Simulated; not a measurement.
# As2Se7VCs, r2SCAN: a self-consistent calculation at fixed positions

Program: an electronic-structure code (development build), plane waves with its own PAW datasets. The cell is a known structure type with other elements put in, at an estimated volume. It was generated, and needn't be a real material.

## Input

Lengths are in Å, energies in eV and positions fractional. Keys for the starting density, mixing and convergence are left out.

```yaml
crystal:
  lattice:
    - [4.511726, 4.992536, 0.0]
    - [4.511726, -4.992536, 0.0]
    - [1.003186, 0.0, -6.987547]
  atoms:
    - { symbol: As, position: [0.9455, 0.6605, 0.5806] }
    - { symbol: As, position: [0.3395, 0.0545, 0.4194] }
    - { symbol: Se, position: [0.6826, 0.6338, 0.7743] }
    - { symbol: Se, position: [0.3662, 0.3174, 0.2257] }
    - { symbol: Se, position: [0.8561, 0.5295, 0.3352] }
    - { symbol: Se, position: [0.4705, 0.1439, 0.6648] }
    - { symbol: Se, position: [0.1842, 0.5564, 0.7199] }
    - { symbol: Se, position: [0.4436, 0.8158, 0.2801] }
    - { symbol: Se, position: [0.0068, 0.9932, 0.5] }
    - { symbol: V, position: [0.4975, 0.5025, 0.5] }
    - { symbol: Cs, position: [0.89532, 0.10468, 0.0] }
kpoints:
  mp_grid: { grid: [3, 3, 3], shift: [0.5, 0.5, 0.5] }
magnetization:
  spin_polarized: false
scf:
  occupations: { method: cold, width: 0.0242 }
  lower_state_search: "off"
hamiltonian:
  pseudopotentials: { kind: paw }
  xc: r2scan
basis:
  ecutwfc: 500
```

## Result

- Free energy: -56680.8503 eV per cell, -5152.8046 eV per atom (its zero depends on the PAW datasets)
- Energy extrapolated to zero smearing: -56680.8497 eV per cell
- Valence electrons: 164
- k-points at the start of the run: 10
- Spin: not polarised

Electrons near each atom are the smooth valence density's integral over a sphere (radii in Å: As 1.40, Se 1.40, V 1.40, Cs 1.40). The spheres may overlap, only waves up to 11 Å⁻¹ are summed, and the values aren't ionic charges.

| Atom | Electrons |
|---|---|
| As 1 | 15.17 |
| As 2 | 15.17 |
| Se 3 | 15.28 |
| Se 4 | 15.28 |
| Se 5 | 15.27 |
| Se 6 | 15.27 |
| Se 7 | 15.32 |
| Se 8 | 15.32 |
| Se 9 | 15.31 |
| V 10 | 12.07 |
| Cs 11 | 6.69 |

Long-wave Fourier components of the smooth valence density, as its integral over the cell times exp(-iG·r), in electrons:

| h k l | d, Å | Re | Im |
|---|---|---|---|
| 0 0 1 | 6.987 | -59.4 | 0.00 |
| 0 1 0 | 6.657 | -15.0 | 10.7 |
| 1 0 0 | 6.657 | -15.0 | -10.7 |
| 0 1 1 | 5.097 | -11.7 | -21.0 |
| 1 0 1 | 5.097 | -11.7 | 21.0 |
| 1 -1 0 | 4.992 | 14.7 | -32.6 |
| 0 1 -1 | 4.583 | 8.87 | 2.50 |
| 1 0 -1 | 4.583 | 8.87 | -2.50 |
| 1 1 0 | 4.466 | -22.7 | 0.00 |
| 1 -1 1 | 4.062 | -3.93 | 32.1 |
| 1 -1 -1 | 4.062 | -3.93 | 32.1 |
| 1 1 1 | 4.032 | -16.7 | 0.00 |
| 1 1 -1 | 3.542 | 27.6 | 0.00 |
| 0 0 2 | 3.494 | -20.1 | 0.00 |

This state isn't known to be the ground state.
